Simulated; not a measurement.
# AlCu, r2SCAN +U: a self-consistent calculation at fixed positions

Program: an electronic-structure code (development build), plane waves with its own PAW datasets. The cell is a known structure type with other elements put in, at an estimated volume. It was generated, and needn't be a real material.

## Input

Lengths are in Å, energies in eV and positions fractional. Keys for the starting density, mixing and convergence are left out.

```yaml
crystal:
  lattice:
    - [2.934715, 0.0, 0.0]
    - [0.0, 2.934715, 0.0]
    - [0.0, 0.0, 2.934715]
  atoms:
    - { symbol: Al, position: [0.0, 0.0, 0.0] }
    - { symbol: Cu, position: [0.5, 0.5, 0.5] }
kpoints:
  mp_grid: { grid: [6, 6, 6], shift: [0.5, 0.5, 0.5] }
magnetization:
  spin_polarized: false
scf:
  occupations: { method: fermi_dirac }
  lower_state_search: "off"
hamiltonian:
  pseudopotentials: { kind: paw }
  xc: r2scan
  hubbard:
    projectors: all-electron-ortho-atomic
    sites: [{ species: Cu, l: d, u_eff: 2.97 }]
basis:
  ecutwfc: 500
```

## Result

- Free energy: -7171.5566 eV per cell, -3585.7783 eV per atom (its zero depends on the PAW datasets)
- Energy extrapolated to zero smearing: -7171.5475 eV per cell
- Valence electrons: 22
- k-points at the start of the run: 10
- Spin: not polarised

Electrons near each atom are the smooth valence density's integral over a sphere (radii in Å: Al 1.40, Cu 1.40). The spheres may overlap, only waves up to 11 Å⁻¹ are summed, and the values aren't ionic charges.

| Atom | Electrons |
|---|---|
| Al 1 | 2.55 |
| Cu 2 | 19.00 |

Eigenvalues of the Hubbard occupation matrices (for one spin):

- Cu 2 3d: 0.97 0.97 0.97 0.99 0.99

Long-wave Fourier components of the smooth valence density, as its integral over the cell times exp(-iG·r), in electrons:

| h k l | d, Å | Re | Im |
|---|---|---|---|
| 0 0 1 | 2.935 | -14.0 | 0.00 |
| 0 1 0 | 2.935 | -14.0 | 0.00 |
| 1 0 0 | 2.935 | -14.0 | 0.00 |
| 0 1 1 | 2.075 | 11.5 | 0.00 |
| 0 1 -1 | 2.075 | 11.5 | 0.00 |
| 1 0 1 | 2.075 | 11.5 | 0.00 |
| 1 0 -1 | 2.075 | 11.5 | 0.00 |
| 1 1 0 | 2.075 | 11.5 | 0.00 |
| 1 -1 0 | 2.075 | 11.5 | 0.00 |
| 1 1 1 | 1.694 | -9.98 | 0.00 |
| 1 1 -1 | 1.694 | -9.98 | 0.00 |
| 1 -1 1 | 1.694 | -9.98 | 0.00 |
| 1 -1 -1 | 1.694 | -9.98 | 0.00 |
| 0 0 2 | 1.467 | 8.28 | 0.00 |

This state isn't known to be the ground state.
